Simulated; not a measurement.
# Lu10Ge6, r2SCAN: a self-consistent calculation at fixed positions

Program: an electronic-structure code (development build), plane waves with its own PAW datasets. The cell is a known structure type with other elements put in, then strained and with its atoms displaced. It was generated, and needn't be a real material.

## Input

Lengths are in Å, energies in eV and positions fractional. Keys for the starting density, mixing and convergence are left out.

```yaml
crystal:
  lattice:
    - [4.124634, 7.172129, -0.139017]
    - [-4.169551, 7.198061, -0.166399]
    - [0.020528, -0.132196, 6.314893]
  atoms:
    - { symbol: Lu, position: [0.339122, 0.330418, 0.016636] }
    - { symbol: Lu, position: [0.678271, 0.638139, 0.479537] }
    - { symbol: Lu, position: [0.673183, 0.644275, 0.973553] }
    - { symbol: Lu, position: [0.315017, 0.361224, 0.506452] }
    - { symbol: Ge, position: [0.63422, 0.368402, 0.223682] }
    - { symbol: Ge, position: [0.604859, 0.995409, 0.77066] }
    - { symbol: Ge, position: [0.988749, 0.617188, 0.254386] }
    - { symbol: Ge, position: [0.39349, 0.63024, 0.766089] }
    - { symbol: Ge, position: [0.423869, 0.991688, 0.254357] }
    - { symbol: Ge, position: [0.00884, 0.386393, 0.775973] }
    - { symbol: Lu, position: [0.238732, 0.773888, 0.291344] }
    - { symbol: Lu, position: [0.257057, 0.99611, 0.724482] }
    - { symbol: Lu, position: [0.00194, 0.229442, 0.227838] }
    - { symbol: Lu, position: [0.77562, 0.232298, 0.735676] }
    - { symbol: Lu, position: [0.735647, 0.017271, 0.252504] }
    - { symbol: Lu, position: [0.010119, 0.738566, 0.756722] }
kpoints:
  mp_grid: { grid: [3, 3, 3], shift: [0.5, 0.0, 0.5] }
magnetization:
  spin_polarized: false
scf:
  occupations: { method: fermi_dirac }
  lower_state_search: "off"
hamiltonian:
  pseudopotentials: { kind: paw }
  xc: r2scan
basis:
  ecutwfc: 500
```

## Result

- Free energy: -173266.7263 eV per cell, -10829.1704 eV per atom (its zero depends on the PAW datasets)
- Energy extrapolated to zero smearing: -173266.5902 eV per cell
- Valence electrons: 334
- k-points at the start of the run: 14
- Spin: not polarised

Electrons near each atom are the smooth valence density's integral over a sphere (radii in Å: Lu 1.40, Ge 1.40). The spheres may overlap, only waves up to 11 Å⁻¹ are summed, and the values aren't ionic charges.

| Atom | Electrons |
|---|---|
| Lu 1 | 22.90 |
| Lu 2 | 22.91 |
| Lu 3 | 22.99 |
| Lu 4 | 22.88 |
| Ge 5 | 13.25 |
| Ge 6 | 13.05 |
| Ge 7 | 13.07 |
| Ge 8 | 13.20 |
| Ge 9 | 13.09 |
| Ge 10 | 13.18 |
| Lu 11 | 22.79 |
| Lu 12 | 22.88 |
| Lu 13 | 22.86 |
| Lu 14 | 22.78 |
| Lu 15 | 22.92 |
| Lu 16 | 22.78 |

Long-wave Fourier components of the smooth valence density, as its integral over the cell times exp(-iG·r), in electrons:

| h k l | d, Å | Re | Im |
|---|---|---|---|
| 0 1 0 | 7.201 | -12.9 | -2.79 |
| 1 1 0 | 7.180 | -8.17 | -5.13 |
| 1 0 0 | 7.163 | -8.51 | 2.27 |
| 0 0 1 | 6.311 | -1.48 | -0.19 |
| 1 1 -1 | 4.842 | -11.4 | 2.32 |
| 0 1 -1 | 4.810 | 4.35 | -4.15 |
| 1 0 -1 | 4.772 | -6.68 | 6.32 |
| 1 0 1 | 4.699 | 3.46 | 12.3 |
| 0 1 1 | 4.684 | -9.25 | -14.5 |
| 1 1 1 | 4.644 | -2.19 | -0.95 |
| 1 2 0 | 4.157 | 18.4 | -0.11 |
| 1 -1 0 | 4.147 | -1.04 | -1.09 |
| 2 1 0 | 4.135 | 20.5 | 2.96 |
| 0 2 0 | 3.600 | -34.4 | -9.97 |

This state isn't known to be the ground state.
